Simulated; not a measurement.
# O8Ag4Ga4, PBE: a self-consistent calculation at fixed positions

Program: an electronic-structure code (development build), plane waves with its own PAW datasets. The cell is a crystal's, with a point defect. It was generated, and needn't be a real material.

## Input

Lengths are in Å, energies in eV and positions fractional. Keys for the starting density, mixing and convergence are left out.

```yaml
crystal:
  lattice:
    - [4.415285, 2.447397, 0.015294]
    - [-1.59921, 2.668144, 0.097415]
    - [-0.167587, 0.362346, 12.884571]
  atoms:
    - { symbol: O, position: [0.178691, 0.49621, 0.075794] }
    - { symbol: O, position: [0.668874, 0.012797, 0.076463] }
    - { symbol: O, position: [0.329001, 0.998667, 0.578053] }
    - { symbol: O, position: [0.831056, 0.486502, 0.581708] }
    - { symbol: O, position: [0.169551, 0.512277, 0.425036] }
    - { symbol: O, position: [0.693969, 0.978425, 0.41872] }
    - { symbol: O, position: [0.33939, 0.995551, 0.921689] }
    - { symbol: O, position: [0.831419, 0.516084, 0.925891] }
    - { symbol: Ag, position: [0.176608, 0.509594, 0.248501] }
    - { symbol: Ga, position: [0.662777, 0.020577, 0.251039] }
    - { symbol: Ag, position: [0.33003, 0.99908, 0.747788] }
    - { symbol: Ag, position: [0.83294, 0.512869, 0.74751] }
    - { symbol: Ga, position: [0.974528, 0.003212, 0.998108] }
    - { symbol: Ga, position: [0.497705, 0.486935, 0.99721] }
    - { symbol: Ag, position: [0.993955, 0.989868, 0.498843] }
    - { symbol: Ga, position: [0.502836, 0.503061, 0.497845] }
kpoints:
  mp_grid: { grid: [4, 6, 2], shift: [0.0, 0.5, 0.0] }
magnetization:
  spin_polarized: false
scf:
  occupations: { method: fermi_dirac }
  lower_state_search: "off"
hamiltonian:
  pseudopotentials: { kind: paw }
  xc: pbe
basis:
  ecutwfc: 420
```

## Result

- Free energy: -50026.6634 eV per cell, -3126.6665 eV per atom (its zero depends on the PAW datasets)
- Energy extrapolated to zero smearing: -50026.6253 eV per cell
- Valence electrons: 176
- k-points at the start of the run: 24
- Spin: not polarised

Electrons near each atom are the smooth valence density's integral over a sphere (radii in Å: O 0.95, Ag 1.40, Ga 1.40). The spheres may overlap, only waves up to 11 Å⁻¹ are summed, and the values aren't ionic charges.

| Atom | Electrons |
|---|---|
| O 1 | 5.68 |
| O 2 | 5.75 |
| O 3 | 5.68 |
| O 4 | 5.68 |
| O 5 | 5.69 |
| O 6 | 5.76 |
| O 7 | 5.68 |
| O 8 | 5.74 |
| Ag 9 | 17.96 |
| Ga 10 | 11.76 |
| Ag 11 | 18.00 |
| Ag 12 | 17.99 |
| Ga 13 | 12.95 |
| Ga 14 | 13.05 |
| Ag 15 | 19.13 |
| Ga 16 | 12.78 |

Long-wave Fourier components of the smooth valence density, as the integral over the cell of the density times exp(-iG·r), in electrons:

| h k l | d, Å | Re | Im |
|---|---|---|---|
| 0 0 1 | 12.866 | -6.04 | 6.05 |
| 0 0 2 | 6.433 | 14.4 | -0.11 |
| 1 0 0 | 5.045 | 6.82 | -2.50 |
| 1 0 1 | 4.709 | -10.6 | -0.92 |
| 1 0 -1 | 4.685 | -1.56 | 1.84 |
| 0 0 3 | 4.288 | -2.38 | -4.58 |
| 1 0 2 | 3.984 | 2.37 | 6.67 |
| 1 0 -2 | 3.956 | 3.96 | 6.72 |
| 1 0 3 | 3.280 | -0.20 | 2.47 |
| 1 0 -3 | 3.256 | -8.04 | 2.07 |
| 0 0 4 | 3.216 | 76.1 | 3.86 |
| 0 1 0 | 3.104 | -0.11 | 1.48 |
| 0 1 1 | 3.062 | -5.03 | 1.27 |
| 0 1 -1 | 2.976 | -2.22 | -5.81 |

This state isn't known to be the ground state.
